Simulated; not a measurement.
# Se4Te4, r2SCAN: a self-consistent calculation at fixed positions

Program: an electronic-structure code (development build), plane waves with its own PAW datasets. The cell is a known structure type with other elements put in, at an estimated volume. It was generated, and needn't be a real material.

## Input

Lengths are in Å, energies in eV and positions fractional. Keys for the starting density, mixing and convergence are left out.

```yaml
crystal:
  lattice:
    - [5.936335, 0.0, 0.0]
    - [0.0, 6.988242, 0.0]
    - [0.0, 0.0, 6.295383]
  atoms:
    - { symbol: Se, position: [0.25, 0.0, 0.242] }
    - { symbol: Se, position: [0.75, 0.0, 0.242] }
    - { symbol: Se, position: [0.25, 0.488, 0.734] }
    - { symbol: Se, position: [0.75, 0.512, 0.734] }
    - { symbol: Te, position: [0.25, 0.53, 0.194] }
    - { symbol: Te, position: [0.75, 0.47, 0.194] }
    - { symbol: Te, position: [0.25, 0.862, 0.666] }
    - { symbol: Te, position: [0.75, 0.138, 0.666] }
kpoints:
  mp_grid: { grid: [3, 3, 3], shift: [0.5, 0.0, 0.0] }
magnetization:
  spin_polarized: false
scf:
  occupations: { method: fermi_dirac }
  lower_state_search: "off"
hamiltonian:
  pseudopotentials: { kind: paw }
  xc: r2scan
basis:
  ecutwfc: 500
```

## Result

- Free energy: -49888.7436 eV per cell, -6236.0930 eV per atom (its zero depends on the PAW datasets)
- Energy extrapolated to zero smearing: -49888.6465 eV per cell
- Valence electrons: 128
- k-points at the start of the run: 8
- Spin: not polarised

Electrons near each atom are the smooth valence density's integral over a sphere (radii in Å: Se 1.40, Te 1.40). The spheres may overlap, only waves up to 11 Å⁻¹ are summed, and the values aren't ionic charges.

| Atom | Electrons |
|---|---|
| Se 1 | 14.67 |
| Se 2 | 14.67 |
| Se 3 | 14.76 |
| Se 4 | 14.76 |
| Te 5 | 13.91 |
| Te 6 | 13.91 |
| Te 7 | 13.91 |
| Te 8 | 13.91 |

Long-wave Fourier components of the smooth valence density, as its integral over the cell times exp(-iG·r), in electrons:

| h k l | d, Å | Re | Im |
|---|---|---|---|
| 0 1 0 | 6.988 | -9.37 | 0.00 |
| 0 0 1 | 6.295 | -5.85 | -2.37 |
| 0 1 1 | 4.677 | -12.5 | -16.3 |
| 0 1 -1 | 4.677 | -12.5 | 16.3 |
| 1 1 0 | 4.524 | 21.2 | 0.00 |
| 1 -1 0 | 4.524 | -21.2 | 0.00 |
| 1 1 1 | 3.674 | -6.66 | 8.72 |
| 1 1 -1 | 3.674 | -6.66 | -8.72 |
| 1 -1 1 | 3.674 | 6.66 | -8.72 |
| 1 -1 -1 | 3.674 | 6.66 | 8.72 |
| 0 2 0 | 3.494 | 63.0 | 0.00 |
| 0 0 2 | 3.148 | -68.5 | -36.2 |
| 0 2 1 | 3.055 | 6.61 | -19.4 |
| 0 2 -1 | 3.055 | 6.61 | 19.4 |

This state isn't known to be the ground state.
